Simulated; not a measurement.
# Co2Sb2S2, PBE0: a self-consistent calculation at fixed positions

Program: an electronic-structure code (development build), plane waves with its own PAW datasets. The cell matches entry 9004093 of the Crystallography Open Database, at 0.960 times its volume per atom.

## Input

Lengths are in Å, energies in eV and positions fractional. Keys for the starting density, mixing and convergence are left out.

```yaml
crystal:
  lattice:
    - [4.80729691, 0.0, 0.0]
    - [0.0, 5.77309697, 0.0]
    - [0.0, 0.0, 3.55935302]
  atoms:
    - { symbol: Co, position: [0.2806, 0.0, 0.0], spin: 3.0 }
    - { symbol: Co, position: [0.7194, 0.5, 0.5], spin: 3.0 }
    - { symbol: Sb, position: [0.0412, 0.374, 0.0] }
    - { symbol: Sb, position: [0.9588, 0.874, 0.5] }
    - { symbol: S, position: [0.454, 0.6337, 0.0] }
    - { symbol: S, position: [0.546, 0.1337, 0.5] }
kpoints:
  mp_grid: { grid: [2, 2, 3], shift: [0, 0, 0] }
magnetization:
  spin_polarized: true
scf:
  occupations: { method: fermi_dirac }
hamiltonian:
  pseudopotentials: { kind: paw }
  xc: pbe0
basis:
  ecutwfc: 420
```

## Result

The hybrid ran on the mesh above. Its free energy and density were then corrected to a 4×3×5 mesh, by adding the change that a PBE run showed between the two meshes.

- Free energy: -25031.9202 eV per cell, -4171.9867 eV per atom (its zero depends on the PAW datasets)
- Valence electrons: 76
- k-points at the start of the run: 8
- Spin: collinear, with every site's spin moment under 0.01 μB

Electrons near each atom are the smooth valence density's integral over a sphere (radii in Å: Co 1.39, Sb 1.40, S 1.32). The spheres may overlap, only waves up to 11 Å⁻¹ are summed, and the values aren't ionic charges.

| Atom | Electrons |
|---|---|
| Co 1 | 17.25 |
| Co 2 | 17.25 |
| Sb 3 | 13.29 |
| Sb 4 | 13.29 |
| S 5 | 5.51 |
| S 6 | 5.51 |

Long-wave Fourier components of the smooth valence density, as its integral over the cell times exp(-iG·r), in electrons:

| h k l | d, Å | Re | Im |
|---|---|---|---|
| 1 0 0 | 4.807 | 8.87 | 0.00 |
| 1 1 0 | 3.694 | -2.29 | -22.3 |
| 1 -1 0 | 3.694 | 2.29 | -22.3 |
| 0 1 1 | 3.030 | 9.42 | -8.80 |
| 0 1 -1 | 3.030 | 9.42 | -8.80 |
| 0 2 0 | 2.886 | 24.1 | 12.3 |
| 1 0 1 | 2.861 | 0.00 | -30.0 |
| 1 0 -1 | 2.861 | 0.00 | -30.0 |
| 1 1 1 | 2.563 | -12.3 | -13.2 |
| 1 1 -1 | 2.563 | -12.3 | -13.2 |
| 1 -1 1 | 2.563 | -12.3 | 13.2 |
| 1 -1 -1 | 2.563 | -12.3 | 13.2 |
| 1 2 0 | 2.475 | -4.03 | 17.7 |
| 1 -2 0 | 2.475 | -4.03 | -17.7 |

This state isn't known to be the ground state. A hybrid can settle in a wrong state on a partly filled d or f shell, so these values are doubtful.
